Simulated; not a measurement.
# PGaBi, a composed functional: a self-consistent calculation at fixed positions

Program: an electronic-structure code (development build), plane waves with its own PAW datasets. The cell is a known structure type with other elements put in, at an estimated volume. It was generated, and needn't be a real material.

## Input

Lengths are in Å, energies in eV and positions fractional. Keys for the starting density, mixing and convergence are left out.

```yaml
crystal:
  lattice:
    - [3.708099, 0.0, 0.0]
    - [-1.85405, 3.211311, 0.0]
    - [0.0, 0.0, 5.831767]
  atoms:
    - { symbol: P, position: [0.6667, 0.3333, 0.4227] }
    - { symbol: Ga, position: [0.3333, 0.6667, 0.7214] }
    - { symbol: Bi, position: [0.0, 0.0, 0.0] }
kpoints:
  mp_grid: { grid: [6, 6, 3], shift: [0.0, 0.0, 0.0] }
magnetization:
  spin_polarized: false
scf:
  occupations: { method: methfessel_paxton, width: 0.0102 }
  lower_state_search: "off"
hamiltonian:
  pseudopotentials: { kind: paw }
  xc: { exchange: { rpbe: 0.47, slater: 0.53 }, correlation: pbe }
basis:
  ecutwfc: 420
```

## Result

- Free energy: -16646.1276 eV per cell, -5548.7092 eV per atom (its zero depends on the PAW datasets)
- Energy extrapolated to zero smearing: -16646.1276 eV per cell
- Valence electrons: 33
- k-points at the start of the run: 34
- Spin: not polarised

Electrons near each atom are the smooth valence density's integral over a sphere (radii in Å: P 1.39, Ga 1.40, Bi 1.40). The spheres may overlap, only waves up to 11 Å⁻¹ are summed, and the values aren't ionic charges.

| Atom | Electrons |
|---|---|
| P 1 | 3.97 |
| Ga 2 | 12.09 |
| Bi 3 | 12.87 |

Long-wave Fourier components of the smooth valence density, as its integral over the cell times exp(-iG·r), in electrons:

| h k l | d, Å | Re | Im |
|---|---|---|---|
| 0 0 1 | 5.832 | 6.86 | 9.59 |
| 0 1 0 | 3.211 | 2.77 | 6.44 |
| 1 0 0 | 3.211 | 2.77 | -6.44 |
| 1 -1 0 | 3.211 | 2.76 | 6.44 |
| 0 0 2 | 2.916 | 0.15 | -1.78 |
| 0 1 1 | 2.813 | 0.70 | -4.20 |
| 0 1 -1 | 2.813 | 16.7 | 3.71 |
| 1 0 1 | 2.813 | 16.7 | -3.71 |
| 1 0 -1 | 2.813 | 0.70 | 4.20 |
| 1 -1 1 | 2.813 | 0.70 | -4.20 |
| 1 -1 -1 | 2.813 | 16.7 | 3.71 |
| 0 1 2 | 2.159 | 10.8 | -5.10 |
| 0 1 -2 | 2.159 | 5.82 | -7.24 |
| 1 0 2 | 2.159 | 5.82 | 7.24 |

This state isn't known to be the ground state.
